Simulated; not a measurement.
# Mn3ZnN, r2SCAN: a self-consistent calculation at fixed positions

Program: an electronic-structure code (development build), plane waves with its own PAW datasets. The cell is strained, with displaced atoms. It was generated, and needn't be a real material.

## Input

Lengths are in Å, energies in eV and positions fractional. Keys for the starting density, mixing and convergence are left out.

```yaml
crystal:
  lattice:
    - [4.082082, 0.027358, -0.026651]
    - [0.027358, 3.806204, 0.076898]
    - [-0.026651, 0.076898, 3.849187]
  atoms:
    - { symbol: Mn, position: [0.012025, 0.466753, 0.470248] }
    - { symbol: Mn, position: [0.533351, 0.978264, 0.484814] }
    - { symbol: Mn, position: [0.504819, 0.45182, 0.993066] }
    - { symbol: Zn, position: [0.03182, 0.078648, 0.024913] }
    - { symbol: "N", position: [0.475703, 0.486365, 0.525011] }
kpoints:
  mp_grid: { grid: [5, 5, 5], shift: [0.0, 0.0, 0.0] }
magnetization:
  spin_polarized: false
scf:
  occupations: { method: fermi_dirac, width: 0.0122 }
  lower_state_search: "off"
hamiltonian:
  pseudopotentials: { kind: paw }
  xc: r2scan
basis:
  ecutwfc: 500
```

## Result

- Free energy: -15420.1225 eV per cell, -3084.0245 eV per atom (its zero depends on the PAW datasets)
- Energy extrapolated to zero smearing: -15420.1200 eV per cell
- Valence electrons: 62
- k-points at the start of the run: 63
- Spin: not polarised

Electrons near each atom are the smooth valence density's integral over a sphere (radii in Å: Mn 1.40, Zn 1.40, N 1.02). The spheres may overlap, only waves up to 11 Å⁻¹ are summed, and the values aren't ionic charges.

| Atom | Electrons |
|---|---|
| Mn 1 | 14.85 |
| Mn 2 | 15.01 |
| Mn 3 | 15.14 |
| Zn 4 | 11.60 |
| N 5 | 5.20 |

Long-wave Fourier components of the smooth valence density, as its integral over the cell times exp(-iG·r), in electrons:

| h k l | d, Å | Re | Im |
|---|---|---|---|
| 1 0 0 | 4.082 | -6.24 | -0.56 |
| 0 0 1 | 3.847 | -5.95 | -3.72 |
| 0 1 0 | 3.804 | -6.55 | -9.23 |
| 1 0 -1 | 2.819 | 1.02 | 0.99 |
| 1 1 0 | 2.803 | -0.97 | -2.36 |
| 1 0 1 | 2.780 | 0.75 | -5.22 |
| 1 -1 0 | 2.763 | 1.35 | 5.50 |
| 0 1 1 | 2.761 | -0.32 | -6.96 |
| 0 1 -1 | 2.652 | 1.03 | -4.52 |
| 1 1 1 | 2.287 | 26.6 | 0.00 |
| 1 -1 -1 | 2.286 | 27.0 | -8.13 |
| 1 1 -1 | 2.244 | 28.3 | -4.51 |
| 1 -1 1 | 2.204 | 28.3 | -4.01 |
| 2 0 0 | 2.041 | 30.2 | -6.59 |

This state isn't known to be the ground state.
